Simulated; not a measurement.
# La4Pd4Pb2, a composed functional: a self-consistent calculation at fixed positions

Program: an electronic-structure code (development build), plane waves with its own PAW datasets. The cell is a slab in vacuum. It was generated, and needn't be a real material.

## Input

Lengths are in Å, energies in eV and positions fractional. Keys for the starting density, mixing and convergence are left out.

```yaml
crystal:
  lattice:
    - [3.898401, 0.0, 0.0]
    - [-0.270736, 7.863567, 0.0]
    - [0.0, 0.0, 15.80341]
  atoms:
    - { symbol: La, position: [0.46922, 0.240535, 0.440841] }
    - { symbol: La, position: [0.532324, 0.31804, 0.214589] }
    - { symbol: La, position: [0.461562, 0.822637, 0.281886] }
    - { symbol: La, position: [0.523422, 0.656917, 0.037704] }
    - { symbol: Pd, position: [0.985801, 0.39468, 0.049123] }
    - { symbol: Pd, position: [0.999523, 0.149998, 0.311878] }
    - { symbol: Pd, position: [0.935292, 0.630182, 0.190336] }
    - { symbol: Pd, position: [0.996456, 0.899461, 0.427556] }
    - { symbol: Pb, position: [0.97998, 0.00828, 0.129032] }
    - { symbol: Pb, position: [0.915084, 0.517466, 0.370437] }
kpoints:
  mp_grid: { grid: [5, 3, 1], shift: [0.5, 0.0, 0.0] }
magnetization:
  spin_polarized: false
scf:
  occupations: { method: fermi_dirac, width: 0.0304 }
  lower_state_search: "off"
hamiltonian:
  pseudopotentials: { kind: paw }
  xc: { exchange: r2scan, correlation: pbesol }
basis:
  ecutwfc: 500
```

## Result

- Free energy: -76949.4528 eV per cell, -7694.9453 eV per atom (its zero depends on the PAW datasets)
- Energy extrapolated to zero smearing: -76949.4432 eV per cell
- Valence electrons: 144
- k-points at the start of the run: 8
- Spin: not polarised

Electrons near each atom are the smooth valence density's integral over a sphere (radii in Å: La 1.40, Pd 1.40, Pb 1.40). The spheres may overlap, only waves up to 11 Å⁻¹ are summed, and the values aren't ionic charges.

| Atom | Electrons |
|---|---|
| La 1 | 8.29 |
| La 2 | 8.33 |
| La 3 | 8.28 |
| La 4 | 8.24 |
| Pd 5 | 17.27 |
| Pd 6 | 17.52 |
| Pd 7 | 17.46 |
| Pd 8 | 17.22 |
| Pb 9 | 12.09 |
| Pb 10 | 12.22 |

Long-wave Fourier components of the smooth valence density, as its integral over the cell times exp(-iG·r), in electrons:

| h k l | d, Å | Re | Im |
|---|---|---|---|
| 0 0 1 | 15.803 | 1.41 | -92.9 |
| 0 0 2 | 7.902 | -3.46 | 5.59 |
| 0 1 0 | 7.864 | -5.51 | -2.65 |
| 0 1 1 | 7.040 | -23.2 | 1.73 |
| 0 1 -1 | 7.040 | -21.3 | 0.99 |
| 0 1 2 | 5.574 | 0.13 | 11.9 |
| 0 1 -2 | 5.574 | -9.50 | -15.0 |
| 0 0 3 | 5.268 | 8.61 | -29.3 |
| 0 1 3 | 4.377 | -8.24 | -13.7 |
| 0 1 -3 | 4.377 | -6.74 | -11.5 |
| 0 0 4 | 3.951 | -5.03 | 1.63 |
| 0 2 0 | 3.932 | 6.22 | -0.51 |
| 1 0 0 | 3.896 | 49.5 | 12.7 |
| 0 2 1 | 3.816 | -6.21 | -4.73 |

This state isn't known to be the ground state.
